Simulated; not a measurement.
# FeGa8Er2, a composed functional: a self-consistent calculation at fixed positions

Program: an electronic-structure code (development build), plane waves with its own PAW datasets. The cell is a known structure type with other elements put in, at an estimated volume. It was generated, and needn't be a real material.

## Input

Lengths are in Å, energies in eV and positions fractional. Keys for the starting density, mixing and convergence are left out.

```yaml
crystal:
  lattice:
    - [4.200062, 0.0, 0.0]
    - [0.0, 4.200062, 0.0]
    - [0.0, 0.0, 10.998738]
  atoms:
    - { symbol: Fe, position: [0.0, 0.0, 0.0] }
    - { symbol: Ga, position: [0.0, 0.5, 0.1085] }
    - { symbol: Ga, position: [0.5, 0.0, 0.1085] }
    - { symbol: Ga, position: [0.0, 0.5, 0.8915] }
    - { symbol: Ga, position: [0.5, 0.0, 0.8915] }
    - { symbol: Ga, position: [0.5, 0.5, 0.283] }
    - { symbol: Ga, position: [0.5, 0.5, 0.717] }
    - { symbol: Er, position: [0.0, 0.0, 0.315] }
    - { symbol: Er, position: [0.0, 0.0, 0.685] }
    - { symbol: Ga, position: [0.0, 0.5, 0.5] }
    - { symbol: Ga, position: [0.5, 0.0, 0.5] }
kpoints:
  mp_grid: { grid: [4, 4, 2], shift: [0.0, 0.0, 0.0] }
magnetization:
  spin_polarized: false
scf:
  occupations: { method: cold, width: 0.0274 }
  lower_state_search: "off"
hamiltonian:
  pseudopotentials: { kind: paw }
  xc: { exchange: b88, correlation: lda }
basis:
  ecutwfc: 420
```

## Result

- Free energy: -59529.6643 eV per cell, -5411.7877 eV per atom (its zero depends on the PAW datasets)
- Energy extrapolated to zero smearing: -59529.6651 eV per cell
- Valence electrons: 164
- k-points at the start of the run: 12
- Spin: not polarised

Electrons near each atom are the smooth valence density's integral over a sphere (radii in Å: Fe 1.40, Ga 1.40, Er 1.40). The spheres may overlap, only waves up to 11 Å⁻¹ are summed, and the values aren't ionic charges.

| Atom | Electrons |
|---|---|
| Fe 1 | 16.29 |
| Ga 2 | 12.28 |
| Ga 3 | 12.28 |
| Ga 4 | 12.28 |
| Ga 5 | 12.28 |
| Ga 6 | 12.02 |
| Ga 7 | 12.02 |
| Er 8 | 20.15 |
| Er 9 | 20.15 |
| Ga 10 | 12.05 |
| Ga 11 | 12.05 |

Long-wave Fourier components of the smooth valence density, as its integral over the cell times exp(-iG·r), in electrons:

| h k l | d, Å | Re | Im |
|---|---|---|---|
| 0 0 1 | 10.999 | 7.47 | 0.00 |
| 0 0 2 | 5.499 | -0.30 | 0.00 |
| 0 1 0 | 4.200 | 27.2 | 0.00 |
| 1 0 0 | 4.200 | 27.2 | 0.00 |
| 0 1 1 | 3.924 | 4.01 | 0.00 |
| 0 1 -1 | 3.924 | 4.01 | 0.00 |
| 1 0 1 | 3.924 | 4.01 | 0.00 |
| 1 0 -1 | 3.924 | 4.01 | 0.00 |
| 0 0 3 | 3.666 | 16.9 | 0.00 |
| 0 1 2 | 3.338 | 8.68 | 0.00 |
| 0 1 -2 | 3.338 | 8.68 | 0.00 |
| 1 0 2 | 3.338 | 8.68 | 0.00 |
| 1 0 -2 | 3.338 | 8.68 | 0.00 |
| 1 1 0 | 2.970 | 4.07 | 0.00 |

This state isn't known to be the ground state.
